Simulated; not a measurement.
# Ba5Cd2Sb4O2, a composed functional: a self-consistent calculation at fixed positions

Program: an electronic-structure code (development build), plane waves with its own PAW datasets. The cell is strained, with displaced atoms. It was generated, and needn't be a real material.

## Input

Lengths are in Å, energies in eV and positions fractional. Keys for the starting density, mixing and convergence are left out.

```yaml
crystal:
  lattice:
    - [-0.029408, 4.87392, -0.134341]
    - [8.429307, -2.488421, 0.134443]
    - [-0.421817, 2.684805, -8.901639]
  atoms:
    - { symbol: Ba, position: [0.023386, 0.34838, 0.299434] }
    - { symbol: Ba, position: [0.973114, 0.650592, 0.702234] }
    - { symbol: Ba, position: [0.302806, 0.949756, 0.34723] }
    - { symbol: Ba, position: [0.685338, 0.050465, 0.653025] }
    - { symbol: Ba, position: [0.991519, 0.007393, 0.002577] }
    - { symbol: Cd, position: [0.265875, 0.401535, 0.877619] }
    - { symbol: Cd, position: [0.735776, 0.598683, 0.125187] }
    - { symbol: Sb, position: [0.364988, 0.716076, 0.993789] }
    - { symbol: Sb, position: [0.62354, 0.279147, 0.011724] }
    - { symbol: Sb, position: [0.378814, 0.347476, 0.567411] }
    - { symbol: Sb, position: [0.620438, 0.65184, 0.43886] }
    - { symbol: O, position: [0.136001, 0.954552, 0.68893] }
    - { symbol: O, position: [0.868635, 0.053403, 0.317797] }
kpoints:
  mp_grid: { grid: [4, 2, 2], shift: [0.5, 0.0, 0.0] }
magnetization:
  spin_polarized: false
scf:
  occupations: { method: fermi_dirac, width: 0.0783 }
  lower_state_search: "off"
hamiltonian:
  pseudopotentials: { kind: paw }
  xc: { exchange: r2scan, correlation: pbesol }
basis:
  ecutwfc: 500
```

## Result

- Free energy: -73615.1885 eV per cell, -5662.7068 eV per atom (its zero depends on the PAW datasets)
- Energy extrapolated to zero smearing: -73615.1884 eV per cell
- Valence electrons: 162
- k-points at the start of the run: 8
- Spin: not polarised

Electrons near each atom are the smooth valence density's integral over a sphere (radii in Å: Ba 1.40, Cd 1.40, Sb 1.40, O 0.95). The spheres may overlap, only waves up to 11 Å⁻¹ are summed, and the values aren't ionic charges.

| Atom | Electrons |
|---|---|
| Ba 1 | 7.43 |
| Ba 2 | 7.42 |
| Ba 3 | 7.39 |
| Ba 4 | 7.41 |
| Ba 5 | 7.42 |
| Cd 6 | 18.81 |
| Cd 7 | 18.80 |
| Sb 8 | 13.29 |
| Sb 9 | 13.30 |
| Sb 10 | 13.25 |
| Sb 11 | 13.25 |
| O 12 | 5.64 |
| O 13 | 5.65 |

Long-wave Fourier components of the smooth valence density, as its integral over the cell times exp(-iG·r), in electrons:

| h k l | d, Å | Re | Im |
|---|---|---|---|
| 0 0 1 | 8.821 | 18.1 | -0.21 |
| 0 1 0 | 8.402 | -26.3 | -0.82 |
| 0 1 -1 | 6.253 | -25.1 | -0.41 |
| 0 1 1 | 5.927 | -3.90 | -0.37 |
| 1 -1 1 | 4.609 | -14.1 | 0.68 |
| 1 0 1 | 4.552 | 26.2 | -1.19 |
| 1 0 0 | 4.467 | -15.4 | -0.42 |
| 1 -1 0 | 4.456 | 28.4 | -0.05 |
| 0 0 2 | 4.410 | 24.2 | -1.20 |
| 0 2 0 | 4.201 | 1.50 | -1.67 |
| 0 1 -2 | 3.994 | -20.6 | -0.46 |
| 0 2 -1 | 3.874 | 12.0 | -0.94 |
| 0 1 2 | 3.822 | -6.52 | 0.45 |
| 1 -1 2 | 3.794 | -23.1 | 1.24 |

This state isn't known to be the ground state.
